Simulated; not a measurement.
# TaBr6Ba2, r2SCAN: a self-consistent calculation at fixed positions

Program: an electronic-structure code (development build), plane waves with its own PAW datasets. The cell is a known structure type with other elements put in, at an estimated volume. It was generated, and needn't be a real material.

## Input

Lengths are in Å, energies in eV and positions fractional. Keys for the starting density, mixing and convergence are left out.

```yaml
crystal:
  lattice:
    - [0.0, 5.225516, 5.225516]
    - [5.225516, 0.0, 5.225516]
    - [5.225516, 5.225516, 0.0]
  atoms:
    - { symbol: Ta, position: [0.0, 0.0, 0.0] }
    - { symbol: Br, position: [0.7601, 0.2399, 0.7601] }
    - { symbol: Br, position: [0.7601, 0.2399, 0.2399] }
    - { symbol: Br, position: [0.2399, 0.7601, 0.2399] }
    - { symbol: Br, position: [0.2399, 0.7601, 0.7601] }
    - { symbol: Br, position: [0.7601, 0.7601, 0.2399] }
    - { symbol: Br, position: [0.2399, 0.2399, 0.7601] }
    - { symbol: Ba, position: [0.75, 0.75, 0.75] }
    - { symbol: Ba, position: [0.25, 0.25, 0.25] }
kpoints:
  mp_grid: { grid: [3, 3, 3], shift: [0.0, 0.0, 0.0] }
magnetization:
  spin_polarized: false
scf:
  occupations: { method: fermi_dirac }
  lower_state_search: "off"
hamiltonian:
  pseudopotentials: { kind: paw }
  xc: r2scan
basis:
  ecutwfc: 500
```

## Result

- Free energy: -38644.4024 eV per cell, -4293.8225 eV per atom (its zero depends on the PAW datasets)
- Energy extrapolated to zero smearing: -38644.2952 eV per cell
- Valence electrons: 75
- k-points at the start of the run: 4
- Spin: not polarised

Electrons near each atom are the smooth valence density's integral over a sphere (radii in Å: Ta 1.40, Br 1.40, Ba 1.40). The spheres may overlap, only waves up to 11 Å⁻¹ are summed, and the values aren't ionic charges.

| Atom | Electrons |
|---|---|
| Ta 1 | 11.48 |
| Br 2 | 6.21 |
| Br 3 | 6.21 |
| Br 4 | 6.21 |
| Br 5 | 6.21 |
| Br 6 | 6.21 |
| Br 7 | 6.21 |
| Ba 8 | 7.26 |
| Ba 9 | 7.26 |

Long-wave Fourier components of the smooth valence density, as its integral over the cell times exp(-iG·r), in electrons:

| h k l | d, Å | Re | Im |
|---|---|---|---|
| 0 1 0 | 6.034 | 12.9 | 0.00 |
| 1 0 0 | 6.034 | 12.9 | 0.00 |
| 1 1 1 | 6.034 | 12.9 | 0.00 |
| 0 0 1 | 6.034 | 12.9 | 0.00 |
| 0 1 1 | 5.226 | 7.89 | 0.00 |
| 1 0 1 | 5.226 | 7.89 | 0.00 |
| 1 1 0 | 5.226 | 7.89 | 0.00 |
| 0 1 -1 | 3.695 | 9.56 | 0.00 |
| 1 0 -1 | 3.695 | 9.56 | 0.00 |
| 1 1 2 | 3.695 | 9.56 | 0.00 |
| 1 2 1 | 3.695 | 9.56 | 0.00 |
| 1 -1 0 | 3.695 | 9.56 | 0.00 |
| 2 1 1 | 3.695 | 9.56 | 0.00 |
| 0 1 2 | 3.151 | 6.59 | 0.00 |

This state isn't known to be the ground state.
